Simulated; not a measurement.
# Si3BC2OH8I3, r2SCAN: a self-consistent calculation at fixed positions

Program: an electronic-structure code (development build), plane waves with its own PAW datasets. The system is an isolated atom, molecule or cluster in a periodic box.

## Input

Lengths are in Å, energies in eV and positions fractional. Keys for the starting density, mixing and convergence are left out.

```yaml
crystal:
  lattice:
    - [13.510699, 0.0, 0.0]
    - [0.0, 14.876575, 0.0]
    - [0.0, 0.0, 13.227592]
  atoms:
    - { symbol: Si, position: [0.494366999, 0.459339466, 0.38305732] }
    - { symbol: B, position: [0.480807394, 0.558298256, 0.4361234] }
    - { symbol: C, position: [0.453515324, 0.658106589, 0.485902058] }
    - { symbol: Si, position: [0.472656872, 0.650099867, 0.629323275] }
    - { symbol: C, position: [0.351342587, 0.685329136, 0.450152807] }
    - { symbol: O, position: [0.280358303, 0.615693868, 0.466875314] }
    - { symbol: Si, position: [0.630861446, 0.381354298, 0.407827136] }
    - { symbol: H, position: [0.417573183, 0.425080374, 0.326246629] }
    - { symbol: H, position: [0.503229276, 0.708559917, 0.4634089] }
    - { symbol: I, position: [0.309624187, 0.688639044, 0.713641267] }
    - { symbol: H, position: [0.497272196, 0.560208207, 0.653724735] }
    - { symbol: H, position: [0.538043279, 0.702878153, 0.659153334] }
    - { symbol: I, position: [0.356063692, 0.726254428, 0.297309016] }
    - { symbol: H, position: [0.327932621, 0.745382497, 0.498574204] }
    - { symbol: H, position: [0.303394784, 0.578951963, 0.517973909] }
    - { symbol: H, position: [0.633471494, 0.345827353, 0.511136018] }
    - { symbol: I, position: [0.644344792, 0.254617503, 0.286358733] }
    - { symbol: H, position: [0.719641697, 0.436849966, 0.396314325] }
kpoints:
  mp_grid: { grid: [1, 1, 1], shift: [0.0, 0.0, 0.0] }
magnetization:
  spin_polarized: false
scf:
  occupations: { method: fixed }
  lower_state_search: "off"
hamiltonian:
  pseudopotentials: { kind: paw }
  xc: r2scan
basis:
  ecutwfc: 500
```

## Result

- Free energy: -25851.5316 eV per cell, -1436.1962 eV per atom (its zero depends on the PAW datasets)
- Valence electrons: 88
- k-points at the start of the run: 1
- Spin: not polarised

Electrons near each atom are the smooth valence density's integral over a sphere (radii in Å: Si 1.40, B 1.15, C 1.06, O 0.95, H 0.66, I 1.40). The spheres may overlap, only waves up to 11 Å⁻¹ are summed, and the values aren't ionic charges.

| Atom | Electrons |
|---|---|
| Si 1 | 4.28 |
| B 2 | 2.99 |
| C 3 | 4.51 |
| Si 4 | 4.21 |
| C 5 | 4.51 |
| O 6 | 6.02 |
| Si 7 | 3.86 |
| H 8 | 0.76 |
| H 9 | 0.92 |
| I 10 | 15.11 |
| H 11 | 0.77 |
| H 12 | 0.89 |
| I 13 | 15.16 |
| H 14 | 0.83 |
| H 15 | 1.18 |
| H 16 | 0.74 |
| I 17 | 15.12 |
| H 18 | 0.74 |

Long-wave Fourier components of the smooth valence density, as its integral over the cell times exp(-iG·r), in electrons:

| h k l | d, Å | Re | Im |
|---|---|---|---|
| 0 1 0 | 14.877 | -33.3 | 28.6 |
| 1 0 0 | 13.511 | -51.6 | -24.2 |
| 0 0 1 | 13.228 | -42.8 | -21.5 |
| 1 1 0 | 10.002 | 71.2 | -2.12 |
| 1 -1 0 | 10.002 | -30.4 | 26.3 |
| 0 1 1 | 9.885 | 3.99 | -14.5 |
| 0 1 -1 | 9.885 | 39.5 | -18.4 |
| 1 0 1 | 9.452 | 40.6 | 29.1 |
| 1 0 -1 | 9.452 | 12.3 | -3.45 |
| 1 1 1 | 7.978 | -29.3 | -12.6 |
| 1 1 -1 | 7.978 | -38.6 | 18.4 |
| 1 -1 1 | 7.978 | -5.81 | -5.69 |
| 1 -1 -1 | 7.978 | 18.7 | -26.2 |
| 0 2 0 | 7.438 | -40.8 | -26.2 |

This state isn't known to be the ground state.
